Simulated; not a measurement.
# Na2Si2Pb2, a composed functional: a self-consistent calculation at fixed positions

Program: an electronic-structure code (development build), plane waves with its own PAW datasets. The cell is a known structure type with other elements put in, at an estimated volume. It was generated, and needn't be a real material.

## Input

Lengths are in Å, energies in eV and positions fractional. Keys for the starting density, mixing and convergence are left out.

```yaml
crystal:
  lattice:
    - [4.513988, 0.0, 0.0]
    - [0.0, 4.513988, 0.0]
    - [0.0, 0.0, 8.051246]
  atoms:
    - { symbol: Na, position: [0.25, 0.25, 0.618] }
    - { symbol: Na, position: [0.75, 0.75, 0.382] }
    - { symbol: Si, position: [0.25, 0.25, 0.217] }
    - { symbol: Si, position: [0.75, 0.75, 0.783] }
    - { symbol: Pb, position: [0.75, 0.25, 0.0] }
    - { symbol: Pb, position: [0.25, 0.75, 0.0] }
kpoints:
  mp_grid: { grid: [4, 4, 3], shift: [0.0, 0.0, 0.5] }
magnetization:
  spin_polarized: false
scf:
  occupations: { method: fermi_dirac }
  lower_state_search: "off"
hamiltonian:
  pseudopotentials: { kind: paw }
  xc: { exchange: rpbe, correlation: lyp }
basis:
  ecutwfc: 420
```

## Result

- Free energy: -28069.8938 eV per cell, -4678.3156 eV per atom (its zero depends on the PAW datasets)
- Energy extrapolated to zero smearing: -28069.8207 eV per cell
- Valence electrons: 54
- k-points at the start of the run: 12
- Spin: not polarised

Electrons near each atom are the smooth valence density's integral over a sphere (radii in Å: Na 1.40, Si 1.40, Pb 1.40). The spheres may overlap, only waves up to 11 Å⁻¹ are summed, and the values aren't ionic charges.

| Atom | Electrons |
|---|---|
| Na 1 | 8.18 |
| Na 2 | 8.18 |
| Si 3 | 3.13 |
| Si 4 | 3.13 |
| Pb 5 | 12.16 |
| Pb 6 | 12.16 |

Long-wave Fourier components of the smooth valence density, as its integral over the cell times exp(-iG·r), in electrons:

| h k l | d, Å | Re | Im |
|---|---|---|---|
| 0 0 1 | 8.051 | 14.2 | 0.00 |
| 0 0 2 | 4.026 | 16.7 | 0.00 |
| 0 1 1 | 3.937 | 5.88 | 0.00 |
| 0 1 -1 | 3.937 | -5.88 | 0.00 |
| 1 0 1 | 3.937 | 5.88 | 0.00 |
| 1 0 -1 | 3.937 | -5.88 | 0.00 |
| 1 1 0 | 3.192 | -0.17 | 0.00 |
| 1 -1 0 | 3.192 | 0.17 | 0.00 |
| 0 1 2 | 3.004 | -14.1 | 0.00 |
| 0 1 -2 | 3.004 | 14.1 | 0.00 |
| 1 0 2 | 3.004 | -14.1 | 0.00 |
| 1 0 -2 | 3.004 | 14.1 | 0.00 |
| 1 1 1 | 2.967 | 24.2 | 0.00 |
| 1 1 -1 | 2.967 | 24.2 | 0.00 |

This state isn't known to be the ground state.
